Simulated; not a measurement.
# H4Hg2, PBE: a self-consistent calculation at fixed positions

Program: an electronic-structure code (development build), plane waves with its own PAW datasets. The cell is a crystal's, with a point defect. It was generated, and needn't be a real material.

## Input

Lengths are in Å, energies in eV and positions fractional. Keys for the starting density, mixing and convergence are left out.

```yaml
crystal:
  lattice:
    - [-3.695156, -0.070754, 4.688869]
    - [1.889121, -1.848746, 2.404969]
    - [1.922679, 1.845108, 2.375697]
  atoms:
    - { symbol: H, position: [0.123513, 0.636261, 0.625818] }
    - { symbol: H, position: [0.617222, 0.119203, 0.128639] }
    - { symbol: H, position: [0.374125, 0.870779, 0.882663] }
    - { symbol: Hg, position: [0.877096, 0.371741, 0.373124] }
    - { symbol: Hg, position: [0.994744, 0.008925, 0.003142] }
    - { symbol: H, position: [0.493684, 0.502824, 0.502879] }
kpoints:
  mp_grid: { grid: [3, 6, 6], shift: [0.0, 0.0, 0.5] }
magnetization:
  spin_polarized: false
scf:
  occupations: { method: cold, width: 0.0898 }
  lower_state_search: "off"
hamiltonian:
  pseudopotentials: { kind: paw }
  xc: pbe
basis:
  ecutwfc: 420
```

## Result

- Free energy: -27676.3953 eV per cell, -4612.7325 eV per atom (its zero depends on the PAW datasets)
- Energy extrapolated to zero smearing: -27676.3956 eV per cell
- Valence electrons: 44
- k-points at the start of the run: 54
- Spin: not polarised

Electrons near each atom are the smooth valence density's integral over a sphere (radii in Å: H 0.66, Hg 1.40). The spheres may overlap, only waves up to 11 Å⁻¹ are summed, and the values aren't ionic charges.

| Atom | Electrons |
|---|---|
| H 1 | 0.55 |
| H 2 | 0.47 |
| H 3 | 0.48 |
| Hg 4 | 19.80 |
| Hg 5 | 19.83 |
| H 6 | 0.48 |

Long-wave Fourier components of the smooth valence density, as the integral over the cell of the density times exp(-iG·r), in electrons:

| h k l | d, Å | Re | Im |
|---|---|---|---|
| 1 0 0 | 5.811 | 28.2 | 11.9 |
| 0 0 1 | 3.144 | 3.69 | -9.06 |
| 0 1 0 | 3.132 | 3.77 | -9.50 |
| 0 1 1 | 2.976 | 12.5 | 10.8 |
| 1 1 1 | 2.935 | 3.16 | 7.58 |
| 1 1 0 | 2.935 | 13.0 | -11.9 |
| 2 0 0 | 2.905 | 13.1 | 12.5 |
| 1 0 1 | 2.889 | 12.6 | -11.3 |
| 1 0 -1 | 2.656 | -1.15 | 0.87 |
| 1 -1 0 | 2.608 | -1.16 | 1.40 |
| 1 -1 -1 | 2.433 | 16.0 | -6.01 |
| 2 1 1 | 2.367 | -0.98 | -0.08 |
| 2 1 0 | 2.297 | 15.4 | -6.33 |
| 2 0 1 | 2.249 | 14.9 | -5.81 |

This state isn't known to be the ground state.
